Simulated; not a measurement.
# MnLi4O6, r2SCAN +U: a self-consistent calculation at fixed positions

Program: an electronic-structure code (development build), plane waves with its own PAW datasets. The cell is a crystal's, with a point defect. It was generated, and needn't be a real material.

## Input

Lengths are in Å, energies in eV and positions fractional. Keys for the starting density, mixing and convergence are left out.

```yaml
crystal:
  lattice:
    - [2.442872, 4.177819, -0.051846]
    - [2.496005, -4.208528, 0.012982]
    - [1.706724, 0.025637, -4.732522]
  atoms:
    - { symbol: Mn, position: [0.15018, 0.804265, 0.009857], spin: 4.5 }
    - { symbol: Li, position: [0.514125, 0.517122, 0.988951] }
    - { symbol: Li, position: [0.99833, 0.974919, 0.508584] }
    - { symbol: Li, position: [0.669384, 0.369729, 0.492382] }
    - { symbol: Li, position: [0.356541, 0.664675, 0.512658] }
    - { symbol: O, position: [0.209616, 0.21934, 0.800668] }
    - { symbol: O, position: [0.790922, 0.795764, 0.196556] }
    - { symbol: O, position: [0.545724, 0.933106, 0.807496] }
    - { symbol: O, position: [0.081803, 0.425671, 0.211891] }
    - { symbol: O, position: [0.448146, 0.079445, 0.213296] }
    - { symbol: O, position: [0.92024, 0.554515, 0.791135] }
kpoints:
  mp_grid: { grid: [5, 5, 4], shift: [0.5, 0.0, 0.5] }
magnetization:
  spin_polarized: true
scf:
  occupations: { method: fermi_dirac }
hamiltonian:
  pseudopotentials: { kind: paw }
  xc: r2scan
  hubbard:
    projectors: all-electron-ortho-atomic
    sites: [{ species: Mn, l: d, u_eff: 1.3 }]
total_charge: 2
basis:
  ecutwfc: 500
```

## Result

- Free energy: -8143.0978 eV per cell, -740.2816 eV per atom (its zero depends on the PAW datasets)
- Energy extrapolated to zero smearing: -8143.0591 eV per cell
- Valence electrons: 61
- k-points at the start of the run: 50
- Spin: collinear
- Total spin moment of the cell: about -3.0 μB

Electrons near each atom are the smooth valence density's integral over a sphere (radii in Å: Mn 1.40, Li 1.40, O 0.95). The spheres may overlap, only waves up to 11 Å⁻¹ are summed, and the values aren't ionic charges. The spin moments are the program's own, from other spheres that don't overlap.

| Atom | Electrons | Spin moment, μB |
|---|---|---|
| Mn 1 | 16.27 | 2.12 |
| Li 2 | 3.90 | 0.01 |
| Li 3 | 2.95 | -0.01 |
| Li 4 | 3.07 | -0.01 |
| Li 5 | 3.09 | 0.00 |
| O 6 | 5.36 | -0.96 |
| O 7 | 5.49 | -0.62 |
| O 8 | 5.48 | -0.68 |
| O 9 | 5.42 | -0.77 |
| O 10 | 5.32 | -1.04 |
| O 11 | 5.42 | -0.77 |

Eigenvalues of the Hubbard occupation matrices (spin up; spin down):

- Mn 1 3d: 0.56 0.57 0.81 0.89 0.92; 0.12 0.17 0.20 0.32 0.36

Long-wave Fourier components of the smooth valence density, as its integral over the cell times exp(-iG·r), in electrons:

| h k l | d, Å | Re | Im |
|---|---|---|---|
| 0 0 1 | 4.718 | 16.9 | -0.59 |
| 1 -1 0 | 4.193 | -7.16 | -9.59 |
| 0 1 0 | 4.084 | 3.43 | 10.9 |
| 1 0 0 | 4.026 | 6.21 | -9.22 |
| 0 1 1 | 3.678 | 4.67 | 9.44 |
| 1 0 1 | 3.673 | 6.05 | -9.25 |
| 1 -1 1 | 3.159 | -4.77 | -8.00 |
| 1 -1 -1 | 3.110 | -4.79 | -7.60 |
| 0 1 -1 | 2.714 | 1.19 | 9.63 |
| 1 0 -1 | 2.681 | 2.87 | -7.14 |
| 1 1 1 | 2.441 | 4.42 | 2.24 |
| 1 -2 0 | 2.411 | -4.34 | 1.63 |
| 1 0 2 | 2.381 | 1.87 | -8.04 |
| 2 -1 0 | 2.375 | -1.07 | -0.06 |

This state isn't known to be the ground state.
